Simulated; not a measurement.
# Bi3Sb4, a composed functional: a self-consistent calculation at fixed positions

Program: an electronic-structure code (development build), plane waves with its own PAW datasets. The cell is a known structure type with other elements put in, then strained and with its atoms displaced. It was generated, and needn't be a real material.

## Input

Lengths are in Å, energies in eV and positions fractional. Keys for the starting density, mixing and convergence are left out.

```yaml
crystal:
  lattice:
    - [0.664083, -4.218079, 0.134612]
    - [0.057332, 2.296874, -4.005794]
    - [13.564837, 0.279464, -0.0348]
  atoms:
    - { symbol: Bi, position: [0.011671, 0.037605, 0.966728] }
    - { symbol: Sb, position: [0.635358, 0.809547, 0.408932] }
    - { symbol: Sb, position: [0.272886, 0.102076, 0.574963] }
    - { symbol: Sb, position: [0.469521, 0.850138, 0.86693] }
    - { symbol: Sb, position: [0.524774, 0.193127, 0.135497] }
    - { symbol: Bi, position: [0.148003, 0.602339, 0.279605] }
    - { symbol: Bi, position: [0.84378, 0.414257, 0.729272] }
kpoints:
  mp_grid: { grid: [5, 5, 2], shift: [0.5, 0.5, 0.0] }
magnetization:
  spin_polarized: false
scf:
  occupations: { method: fermi_dirac }
  lower_state_search: "off"
hamiltonian:
  pseudopotentials: { kind: paw }
  xc: { exchange: r2scan, correlation: pbesol }
basis:
  ecutwfc: 500
```

## Result

- Free energy: -63307.6689 eV per cell, -9043.9527 eV per atom (its zero depends on the PAW datasets)
- Energy extrapolated to zero smearing: -63307.5965 eV per cell
- Valence electrons: 105
- k-points at the start of the run: 26
- Spin: not polarised

Electrons near each atom are the smooth valence density's integral over a sphere (radii in Å: Bi 1.40, Sb 1.40). The spheres may overlap, only waves up to 11 Å⁻¹ are summed, and the values aren't ionic charges.

| Atom | Electrons |
|---|---|
| Bi 1 | 12.96 |
| Sb 2 | 13.03 |
| Sb 3 | 12.88 |
| Sb 4 | 13.32 |
| Sb 5 | 13.01 |
| Bi 6 | 12.85 |
| Bi 7 | 12.81 |

Long-wave Fourier components of the smooth valence density, as its integral over the cell times exp(-iG·r), in electrons:

| h k l | d, Å | Re | Im |
|---|---|---|---|
| 0 0 1 | 13.360 | 3.71 | 1.69 |
| 0 0 2 | 6.680 | -2.50 | 7.89 |
| 0 0 3 | 4.453 | -0.23 | 5.91 |
| 0 1 0 | 3.930 | 15.6 | 0.67 |
| 0 1 1 | 3.889 | 13.5 | -1.21 |
| 1 -1 0 | 3.845 | -11.6 | -1.67 |
| 1 -1 1 | 3.771 | -1.23 | 1.01 |
| 0 1 -1 | 3.661 | 2.03 | -10.7 |
| 1 0 1 | 3.641 | -2.63 | 6.63 |
| 1 -1 -1 | 3.623 | -8.04 | 0.45 |
| 1 0 0 | 3.603 | -8.00 | -3.15 |
| 0 1 2 | 3.565 | -5.19 | 0.45 |
| 1 -1 2 | 3.446 | -2.60 | 2.18 |
| 1 0 2 | 3.428 | -9.19 | -4.20 |

This state isn't known to be the ground state.
